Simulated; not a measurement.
# BaTiO3, a composed functional: a self-consistent calculation at fixed positions

Program: an electronic-structure code (development build), plane waves with its own PAW datasets. The cell matches entry 9014074 of the Crystallography Open Database, at 1.026 times its volume per atom.

## Input

Lengths are in Å, energies in eV and positions fractional. Keys for the starting density, mixing and convergence are left out.

```yaml
crystal:
  lattice:
    - [4.03907235, 0.0, 0.0]
    - [0.01021797, 4.03906226, 0.0]
    - [0.01021797, 0.01019779, 4.03904209]
  atoms:
    - { symbol: Ba, position: [0.0, 0.0, 0.0] }
    - { symbol: Ti, position: [0.487, 0.487, 0.487] }
    - { symbol: O, position: [0.5092, 0.5092, 0.0189] }
    - { symbol: O, position: [0.0189, 0.5092, 0.5092] }
    - { symbol: O, position: [0.5092, 0.0189, 0.5092] }
kpoints:
  mp_grid: { grid: [5, 5, 5], shift: [0.5, 0.5, 0.5] }
magnetization:
  spin_polarized: false
scf:
  occupations: { method: fermi_dirac }
  lower_state_search: "off"
hamiltonian:
  pseudopotentials: { kind: paw }
  xc: { exchange: { rpbe: 0.26, pbe: 0.74 }, correlation: pbesol }
basis:
  ecutwfc: 420
```

## Result

- Free energy: -10183.0394 eV per cell, -2036.6079 eV per atom (its zero depends on the PAW datasets)
- Energy extrapolated to zero smearing: -10183.0394 eV per cell
- Valence electrons: 40
- k-points at the start of the run: 19
- Spin: not polarised

Electrons near each atom are the smooth valence density's integral over a sphere (radii in Å: Ba 1.40, Ti 1.40, O 0.95). The spheres may overlap, only waves up to 11 Å⁻¹ are summed, and the values aren't ionic charges.

| Atom | Electrons |
|---|---|
| Ba 1 | 7.44 |
| Ti 2 | 11.78 |
| O 3 | 5.70 |
| O 4 | 5.70 |
| O 5 | 5.70 |

Long-wave Fourier components of the smooth valence density, as its integral over the cell times exp(-iG·r), in electrons:

| h k l | d, Å | Re | Im |
|---|---|---|---|
| 0 1 0 | 4.039 | -8.54 | -0.74 |
| 0 0 1 | 4.039 | -8.54 | -0.74 |
| 1 0 0 | 4.039 | -8.54 | -0.74 |
| 0 1 1 | 2.860 | 5.66 | 2.21 |
| 1 0 1 | 2.860 | 5.66 | 2.21 |
| 1 1 0 | 2.860 | 5.66 | 2.21 |
| 0 1 -1 | 2.852 | 5.63 | 0.00 |
| 1 0 -1 | 2.852 | 5.63 | 0.00 |
| 1 -1 0 | 2.852 | 5.63 | 0.00 |
| 1 1 1 | 2.338 | 7.04 | -4.03 |
| 1 1 -1 | 2.330 | 7.11 | -1.35 |
| 1 -1 1 | 2.330 | 7.11 | -1.35 |
| 1 -1 -1 | 2.330 | 7.11 | 1.35 |
| 0 2 0 | 2.019 | 14.9 | -0.68 |

This state isn't known to be the ground state.
